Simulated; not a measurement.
# Ge2Fe2DyBi2CO5, PBE: a self-consistent calculation at fixed positions

Program: an electronic-structure code (development build), plane waves with its own PAW datasets. The cell is a stack of two films. It was generated, and needn't be a real material.

## Input

Lengths are in Å, energies in eV and positions fractional. Keys for the starting density, mixing and convergence are left out.

```yaml
crystal:
  lattice:
    - [3.90754, -0.000212, -0.000368]
    - [1.953425, 6.340152, 0.000329]
    - [-0.000793, 0.000681, 8.421557]
  atoms:
    - { symbol: Ge, position: [0.992174, 0.920635, 0.090548] }
    - { symbol: Ge, position: [0.208594, 0.491009, 0.186516] }
    - { symbol: Fe, position: [0.414711, 0.130445, 0.040482] }
    - { symbol: Fe, position: [0.861386, 0.280411, 0.230178] }
    - { symbol: Dy, position: [0.55762, 0.828778, 0.333064] }
    - { symbol: Bi, position: [0.109156, 0.799046, 0.692301] }
    - { symbol: Bi, position: [0.817554, 0.360518, 0.542552] }
    - { symbol: C, position: [0.429661, 0.160764, 0.838747] }
    - { symbol: O, position: [0.258874, 0.532344, 0.475468] }
    - { symbol: O, position: [0.687852, 0.607248, 0.740744] }
    - { symbol: O, position: [0.419371, 0.116083, 0.493492] }
    - { symbol: O, position: [0.399116, 0.192672, 0.708224] }
    - { symbol: O, position: [0.508226, 0.987758, 0.892793] }
kpoints:
  mp_grid: { grid: [5, 3, 2], shift: [0.0, 0.0, 0.0] }
magnetization:
  spin_polarized: false
scf:
  occupations: { method: fermi_dirac }
  lower_state_search: "off"
hamiltonian:
  pseudopotentials: { kind: paw }
  xc: pbe
basis:
  ecutwfc: 420
```

## Result

- Free energy: -56021.8658 eV per cell, -4309.3743 eV per atom (its zero depends on the PAW datasets)
- Energy extrapolated to zero smearing: -56021.3709 eV per cell
- Valence electrons: 144
- k-points at the start of the run: 16
- Spin: not polarised

Electrons near each atom are the smooth valence density's integral over a sphere (radii in Å: Ge 1.40, Fe 1.40, Dy 1.40, Bi 1.40, C 1.06, O 0.95). The spheres may overlap, only waves up to 11 Å⁻¹ are summed, and the values aren't ionic charges.

| Atom | Electrons |
|---|---|
| Ge 1 | 13.08 |
| Ge 2 | 12.94 |
| Fe 3 | 17.76 |
| Fe 4 | 15.67 |
| Dy 5 | 17.95 |
| Bi 6 | 12.62 |
| Bi 7 | 12.77 |
| C 8 | 6.68 |
| O 9 | 5.58 |
| O 10 | 5.55 |
| O 11 | 5.52 |
| O 12 | 6.23 |
| O 13 | 6.42 |

Long-wave Fourier components of the smooth valence density, as its integral over the cell times exp(-iG·r), in electrons:

| h k l | d, Å | Re | Im |
|---|---|---|---|
| 0 0 1 | 8.422 | -1.10 | -21.2 |
| 0 1 0 | 6.340 | 13.4 | -8.98 |
| 0 1 1 | 5.066 | 15.4 | -4.04 |
| 0 1 -1 | 5.065 | 26.7 | -10.0 |
| 0 0 2 | 4.211 | -10.5 | -20.6 |
| 1 0 0 | 3.734 | -9.30 | -5.32 |
| 1 1 0 | 3.734 | -13.5 | 1.60 |
| 0 1 2 | 3.508 | 0.27 | -6.22 |
| 0 1 -2 | 3.507 | 24.5 | -19.4 |
| 1 0 -1 | 3.414 | -2.72 | -4.53 |
| 1 1 -1 | 3.414 | -0.50 | 14.8 |
| 1 0 1 | 3.413 | 5.99 | -14.1 |
| 1 1 1 | 3.413 | -10.7 | 16.2 |
| 0 2 0 | 3.170 | -6.13 | 11.0 |

This state isn't known to be the ground state.
